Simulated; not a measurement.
# Se2Cd2, PBE: a self-consistent calculation at fixed positions

Program: an electronic-structure code (development build), plane waves with its own PAW datasets. The cell is a crystal's, with a point defect. It was generated, and needn't be a real material.

## Input

Lengths are in Å, energies in eV and positions fractional. Keys for the starting density, mixing and convergence are left out.

```yaml
crystal:
  lattice:
    - [4.410112, -0.01585, 0.006878]
    - [-2.218782, 3.844363, 0.006861]
    - [0.011229, 0.019417, 7.149021]
  atoms:
    - { symbol: Se, position: [0.360246, 0.745988, 0.973214] }
    - { symbol: Cd, position: [0.604384, 0.249986, 0.48128] }
    - { symbol: Se, position: [0.369036, 0.751713, 0.359558] }
    - { symbol: Cd, position: [0.603408, 0.373636, 0.891813] }
kpoints:
  mp_grid: { grid: [5, 5, 3], shift: [0.0, 0.0, 0.0] }
magnetization:
  spin_polarized: false
scf:
  occupations: { method: fermi_dirac, width: 0.1091 }
  lower_state_search: "off"
hamiltonian:
  pseudopotentials: { kind: paw }
  xc: pbe
basis:
  ecutwfc: 420
```

## Result

- Free energy: -27446.0467 eV per cell, -6861.5117 eV per atom (its zero depends on the PAW datasets)
- Energy extrapolated to zero smearing: -27446.0185 eV per cell
- Valence electrons: 72
- k-points at the start of the run: 38
- Spin: not polarised

Electrons near each atom are the smooth valence density's integral over a sphere (radii in Å: Se 1.40, Cd 1.40). The spheres may overlap, only waves up to 11 Å⁻¹ are summed, and the values aren't ionic charges.

| Atom | Electrons |
|---|---|
| Se 1 | 15.04 |
| Cd 2 | 19.00 |
| Se 3 | 15.29 |
| Cd 4 | 18.79 |

Long-wave Fourier components of the smooth valence density, as its integral over the cell times exp(-iG·r), in electrons:

| h k l | d, Å | Re | Im |
|---|---|---|---|
| 0 0 1 | 7.149 | 1.18 | 0.47 |
| 0 1 0 | 3.836 | -10.9 | -1.38 |
| 1 -1 0 | 3.835 | -26.0 | -10.9 |
| 1 0 0 | 3.812 | -40.7 | 0.01 |
| 0 0 2 | 3.575 | 26.6 | 33.8 |
| 0 1 1 | 3.388 | 3.61 | 3.82 |
| 1 -1 1 | 3.380 | 19.4 | 10.2 |
| 1 -1 -1 | 3.380 | -5.45 | -4.53 |
| 0 1 -1 | 3.373 | -20.1 | 16.9 |
| 1 0 1 | 3.371 | -9.40 | -6.39 |
| 1 0 -1 | 3.356 | 9.66 | -4.26 |
| 0 1 2 | 2.622 | -3.71 | -14.5 |
| 1 -1 2 | 2.615 | -7.13 | -16.8 |
| 1 -1 -2 | 2.615 | -17.9 | 2.87 |

This state isn't known to be the ground state.
